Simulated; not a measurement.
# O5LuKCo2, a composed functional: a self-consistent calculation at fixed positions

Program: an electronic-structure code (development build), plane waves with its own PAW datasets. The cell is a slab in vacuum. It was generated, and needn't be a real material.

## Input

Lengths are in Å, energies in eV and positions fractional. Keys for the starting density, mixing and convergence are left out.

```yaml
crystal:
  lattice:
    - [7.243809, 0.0, 0.0]
    - [-0.033417, -3.721377, 0.0]
    - [0.0, 0.0, 19.13713989]
  atoms:
    - { symbol: O, position: [0.516205, 0.016398, 0.53836571], spin: 0.0 }
    - { symbol: O, position: [0.202644, 0.02106, 0.44619521], spin: 0.0 }
    - { symbol: O, position: [0.81669, 0.004753, 0.4464577], spin: 0.0 }
    - { symbol: O, position: [0.198809, 0.517399, 0.5558375], spin: 0.0 }
    - { symbol: O, position: [0.79302, 0.525445, 0.53220105], spin: 0.0 }
    - { symbol: Lu, position: [0.97813, 0.51067, 0.44416251], spin: 0.0 }
    - { symbol: K, position: [0.496874, 0.457797, 0.44444347], spin: 0.0 }
    - { symbol: Co, position: [0.255693, 0.985642, 0.54146745], spin: 3.0 }
    - { symbol: Co, position: [0.745407, 0.013608, 0.55109123], spin: 3.0 }
kpoints:
  mp_grid: { grid: [3, 5, 1], shift: [0.0, 0.0, 0.0] }
magnetization:
  spin_polarized: true
scf:
  occupations: { method: cold, width: 0.0108 }
hamiltonian:
  pseudopotentials: { kind: paw }
  xc: { exchange: { slater: 0.49, b88: 0.51 }, correlation: pbe }
efield:
  axis: 3
  dipole_correction: true
  amplitude: 0.195
basis:
  ecutwfc: 420
```

## Result

- Free energy: -29060.4076 eV per cell, -3228.9342 eV per atom (its zero depends on the PAW datasets)
- Energy extrapolated to zero smearing: -29060.4076 eV per cell
- Valence electrons: 98
- k-points at the start of the run: 8
- Spin: collinear
- Total spin moment of the cell: about 0.0 μB

Electrons near each atom are the smooth valence density's integral over a sphere (radii in Å: O 0.95, Lu 1.40, K 1.40, Co 1.39). The spheres may overlap, only waves up to 11 Å⁻¹ are summed, and the values aren't ionic charges. The spin moments are the program's own, from other spheres that don't overlap.

| Atom | Electrons | Spin moment, μB |
|---|---|---|
| O 1 | 5.67 | -0.17 |
| O 2 | 5.58 | 0.17 |
| O 3 | 5.63 | -0.14 |
| O 4 | 5.55 | 0.34 |
| O 5 | 5.65 | -0.16 |
| Lu 6 | 23.00 | 0.00 |
| K 7 | 7.93 | 0.00 |
| Co 8 | 17.17 | 2.16 |
| Co 9 | 17.37 | -2.04 |

Long-wave Fourier components of the smooth valence density, as its integral over the cell times exp(-iG·r), in electrons:

| h k l | d, Å | Re | Im |
|---|---|---|---|
| 0 0 1 | 19.137 | -92.3 | -1.08 |
| 0 0 2 | 9.569 | 76.2 | 1.35 |
| 1 0 0 | 7.244 | 15.5 | 3.36 |
| 1 0 1 | 6.774 | -13.6 | -10.2 |
| 1 0 -1 | 6.774 | -15.0 | 3.98 |
| 0 0 3 | 6.379 | -53.0 | -0.30 |
| 1 0 2 | 5.775 | 9.81 | 15.6 |
| 1 0 -2 | 5.775 | 12.2 | -10.7 |
| 1 0 3 | 4.787 | -4.70 | -18.8 |
| 1 0 -3 | 4.787 | -7.86 | 15.8 |
| 0 0 4 | 4.784 | 26.5 | -2.10 |
| 1 0 4 | 3.992 | -0.82 | 19.4 |
| 1 0 -4 | 3.992 | 2.67 | -18.8 |
| 0 0 5 | 3.827 | -0.90 | 5.46 |

This state isn't known to be the ground state.
